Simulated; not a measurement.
# In8CoAg2, r2SCAN: a self-consistent calculation at fixed positions

Program: an electronic-structure code (development build), plane waves with its own PAW datasets. The cell is a known structure type with other elements put in, then strained and with its atoms displaced. It was generated, and needn't be a real material.

## Input

Lengths are in Å, energies in eV and positions fractional. Keys for the starting density, mixing and convergence are left out.

```yaml
crystal:
  lattice:
    - [4.510288, 0.041825, -0.005498]
    - [0.041825, 4.601624, 0.033176]
    - [-0.014515, 0.087595, 11.872005]
  atoms:
    - { symbol: In, position: [0.957511, 0.573888, 0.496801] }
    - { symbol: In, position: [0.482521, 0.953955, 0.487708] }
    - { symbol: In, position: [0.475472, 0.474058, 0.290978] }
    - { symbol: In, position: [0.48735, 0.581029, 0.695403] }
    - { symbol: Co, position: [0.971177, 0.072769, 0.991138] }
    - { symbol: Ag, position: [0.049697, 0.036031, 0.277713] }
    - { symbol: Ag, position: [0.017374, 0.007395, 0.683711] }
    - { symbol: In, position: [0.029278, 0.506606, 0.128739] }
    - { symbol: In, position: [0.51875, 0.996916, 0.100891] }
    - { symbol: In, position: [0.034178, 0.473006, 0.883628] }
    - { symbol: In, position: [0.526795, 0.009818, 0.860032] }
kpoints:
  mp_grid: { grid: [4, 4, 2], shift: [0.0, 0.0, 0.5] }
magnetization:
  spin_polarized: false
scf:
  occupations: { method: fermi_dirac }
  lower_state_search: "off"
hamiltonian:
  pseudopotentials: { kind: paw }
  xc: r2scan
basis:
  ecutwfc: 500
```

## Result

- Free energy: -65231.3978 eV per cell, -5930.1271 eV per atom (its zero depends on the PAW datasets)
- Energy extrapolated to zero smearing: -65231.3155 eV per cell
- Valence electrons: 159
- k-points at the start of the run: 16
- Spin: not polarised

Electrons near each atom are the smooth valence density's integral over a sphere (radii in Å: In 1.40, Co 1.39, Ag 1.40). The spheres may overlap, only waves up to 11 Å⁻¹ are summed, and the values aren't ionic charges.

| Atom | Electrons |
|---|---|
| In 1 | 11.44 |
| In 2 | 11.45 |
| In 3 | 11.48 |
| In 4 | 11.49 |
| Co 5 | 16.92 |
| Ag 6 | 18.03 |
| Ag 7 | 17.99 |
| In 8 | 11.56 |
| In 9 | 11.54 |
| In 10 | 11.61 |
| In 11 | 11.55 |

Long-wave Fourier components of the smooth valence density, as its integral over the cell times exp(-iG·r), in electrons:

| h k l | d, Å | Re | Im |
|---|---|---|---|
| 0 0 1 | 11.871 | 9.58 | -0.37 |
| 0 0 2 | 5.936 | -6.00 | -4.16 |
| 0 1 0 | 4.601 | 26.6 | -2.01 |
| 1 0 0 | 4.510 | 24.9 | -5.71 |
| 0 1 1 | 4.311 | 3.07 | -11.9 |
| 0 1 -1 | 4.269 | 15.3 | -18.1 |
| 1 0 -1 | 4.220 | 15.8 | 3.64 |
| 1 0 1 | 4.212 | 6.87 | 1.35 |
| 0 0 3 | 3.957 | 8.28 | 6.89 |
| 0 1 2 | 3.662 | 10.9 | -0.84 |
| 0 1 -2 | 3.611 | -2.57 | 4.03 |
| 1 0 -2 | 3.595 | 4.80 | 15.0 |
| 1 0 2 | 3.586 | 5.07 | 6.27 |
| 1 1 0 | 3.251 | 5.16 | -10.2 |

This state isn't known to be the ground state.
